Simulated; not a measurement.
# S14O10In4P2, a composed functional: a self-consistent calculation at fixed positions

Program: an electronic-structure code (development build), plane waves with its own PAW datasets. The cell is a stack of two films. It was generated, and needn't be a real material.

## Input

Lengths are in Å, energies in eV and positions fractional. Keys for the starting density, mixing and convergence are left out.

```yaml
crystal:
  lattice:
    - [6.822713, 0.011711, 0.005313]
    - [-2.11723, -6.277566, 0.006664]
    - [0.008618, -0.014716, 11.158636]
  atoms:
    - { symbol: S, position: [0.892549, 0.677423, 0.203059] }
    - { symbol: S, position: [0.875437, 0.159528, 0.025288] }
    - { symbol: S, position: [0.895781, 0.349329, 0.39285] }
    - { symbol: S, position: [0.311866, 0.428426, 0.121685] }
    - { symbol: S, position: [0.636707, 0.916115, 0.297019] }
    - { symbol: S, position: [0.134496, 0.917935, 0.467392] }
    - { symbol: S, position: [0.310279, 0.929841, 0.113417] }
    - { symbol: S, position: [0.388949, 0.360719, 0.380655] }
    - { symbol: S, position: [0.057534, 0.086178, 0.248777] }
    - { symbol: S, position: [0.248297, 0.651614, 0.314277] }
    - { symbol: S, position: [0.568626, 0.083634, 0.531598] }
    - { symbol: S, position: [0.632292, 0.277641, 0.167946] }
    - { symbol: S, position: [0.736696, 0.643654, 0.455348] }
    - { symbol: S, position: [0.613614, 0.786362, 0.048625] }
    - { symbol: O, position: [0.989774, 0.301614, 0.609624] }
    - { symbol: O, position: [0.274579, 0.261315, 0.9606] }
    - { symbol: O, position: [0.659924, 0.843202, 0.682611] }
    - { symbol: O, position: [0.598718, 0.731216, 0.884463] }
    - { symbol: In, position: [0.996467, 0.982582, 0.642945] }
    - { symbol: In, position: [0.24761, 0.575665, 0.91558] }
    - { symbol: O, position: [0.921669, 0.497787, 0.952721] }
    - { symbol: O, position: [0.324014, 0.101864, 0.614124] }
    - { symbol: P, position: [0.113623, 0.519002, 0.64928] }
    - { symbol: P, position: [0.135122, 0.056019, 0.913187] }
    - { symbol: O, position: [0.954503, 0.645269, 0.699347] }
    - { symbol: O, position: [0.298278, 0.930241, 0.862319] }
    - { symbol: O, position: [0.274126, 0.505331, 0.747789] }
    - { symbol: O, position: [0.97574, 0.072086, 0.819223] }
    - { symbol: In, position: [0.624117, 0.063784, 0.812368] }
    - { symbol: In, position: [0.638059, 0.519555, 0.754957] }
kpoints:
  mp_grid: { grid: [3, 3, 2], shift: [0.5, 0.5, 0.0] }
magnetization:
  spin_polarized: false
scf:
  occupations: { method: fermi_dirac, width: 0.1089 }
  lower_state_search: "off"
hamiltonian:
  pseudopotentials: { kind: paw }
  xc: { exchange: r2scan, correlation: pbe }
basis:
  ecutwfc: 500
```

## Result

- Free energy: -42306.7836 eV per cell, -1410.2261 eV per atom (its zero depends on the PAW datasets)
- Energy extrapolated to zero smearing: -42306.5059 eV per cell
- Valence electrons: 206
- k-points at the start of the run: 10
- Spin: not polarised

Electrons near each atom are the smooth valence density's integral over a sphere (radii in Å: S 1.32, O 0.95, In 1.40, P 1.39). The spheres may overlap, only waves up to 11 Å⁻¹ are summed, and the values aren't ionic charges.

| Atom | Electrons |
|---|---|
| S 1 | 4.91 |
| S 2 | 5.08 |
| S 3 | 4.92 |
| S 4 | 5.08 |
| S 5 | 4.93 |
| S 6 | 5.19 |
| S 7 | 5.02 |
| S 8 | 4.94 |
| S 9 | 4.94 |
| S 10 | 4.91 |
| S 11 | 4.99 |
| S 12 | 4.88 |
| S 13 | 4.93 |
| S 14 | 5.20 |
| O 15 | 5.97 |
| O 16 | 6.01 |
| O 17 | 5.65 |
| O 18 | 5.71 |
| In 19 | 11.70 |
| In 20 | 11.64 |
| O 21 | 5.46 |
| O 22 | 5.56 |
| P 23 | 7.77 |
| P 24 | 8.01 |
| O 25 | 5.84 |
| O 26 | 5.80 |
| O 27 | 5.96 |
| O 28 | 5.97 |
| In 29 | 11.36 |
| In 30 | 11.37 |

Long-wave Fourier components of the smooth valence density, as its integral over the cell times exp(-iG·r), in electrons:

| h k l | d, Å | Re | Im |
|---|---|---|---|
| 0 0 1 | 11.159 | 12.8 | 41.3 |
| 1 0 0 | 6.461 | 6.27 | -3.41 |
| 0 1 0 | 6.274 | 6.08 | 3.11 |
| 1 0 1 | 5.597 | -14.7 | -6.76 |
| 1 0 -1 | 5.586 | -7.67 | -11.8 |
| 0 0 2 | 5.579 | -15.9 | 6.82 |
| 0 1 1 | 5.475 | -12.1 | 6.54 |
| 1 -1 0 | 5.463 | 7.99 | 11.8 |
| 0 1 -1 | 5.463 | -3.36 | -1.65 |
| 1 -1 -1 | 4.907 | 1.59 | 9.01 |
| 1 -1 1 | 4.906 | -11.7 | 19.6 |
| 1 0 2 | 4.228 | 10.1 | -26.8 |
| 1 0 -2 | 4.218 | -0.59 | -1.18 |
| 0 1 2 | 4.175 | -4.59 | -18.1 |

This state isn't known to be the ground state.
